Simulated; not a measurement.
# PdHgI6Cs2, PBE: a self-consistent calculation at fixed positions

Program: an electronic-structure code (development build), plane waves with its own PAW datasets. The cell is a known structure type with other elements put in, at an estimated volume. It was generated, and needn't be a real material.

## Input

Lengths are in Å, energies in eV and positions fractional. Keys for the starting density, mixing and convergence are left out.

```yaml
crystal:
  lattice:
    - [0.0, 8.158066, 0.0]
    - [8.158066, 0.0, 0.0]
    - [4.079033, 4.079033, -5.968165]
  atoms:
    - { symbol: Pd, position: [0.0, 0.0, 0.0] }
    - { symbol: Hg, position: [0.5, 0.5, 0.0] }
    - { symbol: I, position: [0.288, 0.288, 0.424] }
    - { symbol: I, position: [0.712, 0.712, 0.576] }
    - { symbol: Cs, position: [0.75, 0.25, 0.5] }
    - { symbol: Cs, position: [0.25, 0.75, 0.5] }
    - { symbol: I, position: [0.218, 0.218, 0.0] }
    - { symbol: I, position: [0.218, 0.782, 0.0] }
    - { symbol: I, position: [0.782, 0.782, 0.0] }
    - { symbol: I, position: [0.782, 0.218, 0.0] }
kpoints:
  mp_grid: { grid: [3, 3, 3], shift: [0.0, 0.0, 0.0] }
magnetization:
  spin_polarized: false
scf:
  occupations: { method: fermi_dirac }
  lower_state_search: "off"
hamiltonian:
  pseudopotentials: { kind: paw }
  xc: pbe
basis:
  ecutwfc: 420
```

## Result

- Free energy: -77212.4279 eV per cell, -7721.2428 eV per atom (its zero depends on the PAW datasets)
- Energy extrapolated to zero smearing: -77212.4272 eV per cell
- Valence electrons: 158
- k-points at the start of the run: 6
- Spin: not polarised

Electrons near each atom are the smooth valence density's integral over a sphere (radii in Å: Pd 1.40, Hg 1.40, I 1.40, Cs 1.40). The spheres may overlap, only waves up to 11 Å⁻¹ are summed, and the values aren't ionic charges.

| Atom | Electrons |
|---|---|
| Pd 1 | 17.55 |
| Hg 2 | 18.69 |
| I 3 | 15.15 |
| I 4 | 15.15 |
| Cs 5 | 6.68 |
| Cs 6 | 6.68 |
| I 7 | 15.16 |
| I 8 | 15.16 |
| I 9 | 15.16 |
| I 10 | 15.16 |

Long-wave Fourier components of the smooth valence density, as its integral over the cell times exp(-iG·r), in electrons:

| h k l | d, Å | Re | Im |
|---|---|---|---|
| 0 1 0 | 6.735 | 3.37 | 0.00 |
| 0 1 1 | 6.735 | 3.37 | 0.00 |
| 1 0 0 | 6.735 | 3.37 | 0.00 |
| 1 0 1 | 6.735 | 3.37 | 0.00 |
| 0 0 1 | 5.968 | 53.1 | 0.00 |
| 1 1 1 | 5.769 | 51.5 | 0.00 |
| 1 -1 0 | 5.769 | 51.5 | 0.00 |
| 1 1 0 | 4.148 | 18.5 | 0.00 |
| 1 1 2 | 4.148 | 18.5 | 0.00 |
| 1 -1 1 | 4.148 | 18.5 | 0.00 |
| 1 -1 -1 | 4.148 | 18.5 | 0.00 |
| 0 2 1 | 4.079 | 17.4 | 0.00 |
| 2 0 1 | 4.079 | 17.4 | 0.00 |
| 0 1 2 | 3.576 | 23.5 | 0.00 |

This state isn't known to be the ground state.
